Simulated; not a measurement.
# Re4B4, HSE06: a self-consistent calculation at fixed positions

Program: an electronic-structure code (development build), plane waves with its own PAW datasets. The cell is a known structure type with other elements put in, at an estimated volume. It was generated, and needn't be a real material.

## Input

Lengths are in Å, energies in eV and positions fractional. Keys for the starting density, mixing and convergence are left out.

```yaml
crystal:
  lattice:
    - [4.275561, 0.0, 0.0]
    - [0.0, 4.275561, 0.0]
    - [0.0, 0.0, 4.275561]
  atoms:
    - { symbol: Re, position: [0.14, 0.14, 0.14] }
    - { symbol: Re, position: [0.36, 0.86, 0.64] }
    - { symbol: Re, position: [0.64, 0.36, 0.86] }
    - { symbol: Re, position: [0.86, 0.64, 0.36] }
    - { symbol: B, position: [0.84, 0.84, 0.84] }
    - { symbol: B, position: [0.66, 0.16, 0.34] }
    - { symbol: B, position: [0.34, 0.66, 0.16] }
    - { symbol: B, position: [0.16, 0.34, 0.66] }
kpoints:
  mp_grid: { grid: [3, 3, 3], shift: [0, 0, 0] }
magnetization:
  spin_polarized: false
scf:
  occupations: { method: fermi_dirac }
hamiltonian:
  pseudopotentials: { kind: paw }
  xc: hse06
basis:
  ecutwfc: 420
```

## Result

The hybrid ran on the mesh above. Its free energy and density were then corrected to a 4×4×4 mesh, by adding the change that a PBE run showed between the two meshes.

- Free energy: -44099.6140 eV per cell, -5512.4518 eV per atom (its zero depends on the PAW datasets)
- Valence electrons: 72
- k-points at the start of the run: 4
- Spin: not polarised

Electrons near each atom are the smooth valence density's integral over a sphere (radii in Å: Re 1.40, B 1.15). The spheres may overlap, only waves up to 11 Å⁻¹ are summed, and the values aren't ionic charges.

| Atom | Electrons |
|---|---|
| Re 1 | 14.49 |
| Re 2 | 14.49 |
| Re 3 | 14.49 |
| Re 4 | 14.49 |
| B 5 | 3.25 |
| B 6 | 3.25 |
| B 7 | 3.25 |
| B 8 | 3.25 |

Long-wave Fourier components of the smooth valence density, as its integral over the cell times exp(-iG·r), in electrons:

| h k l | d, Å | Re | Im |
|---|---|---|---|
| 0 1 1 | 3.023 | 0.00 | -13.8 |
| 0 1 -1 | 3.023 | 0.00 | -13.8 |
| 1 0 1 | 3.023 | 0.00 | -13.8 |
| 1 0 -1 | 3.023 | 0.00 | 13.8 |
| 1 1 0 | 3.023 | 0.00 | -13.8 |
| 1 -1 0 | 3.023 | 0.00 | -13.8 |
| 1 1 1 | 2.469 | 7.27 | 9.45 |
| 1 1 -1 | 2.469 | 7.27 | -9.45 |
| 1 -1 1 | 2.469 | 7.27 | -9.45 |
| 1 -1 -1 | 2.469 | 7.27 | 9.45 |
| 0 0 2 | 2.138 | -4.79 | 0.00 |
| 0 2 0 | 2.138 | -4.79 | 0.00 |
| 2 0 0 | 2.138 | -4.79 | 0.00 |
| 0 1 2 | 1.912 | 0.00 | -9.48 |

This state isn't known to be the ground state.
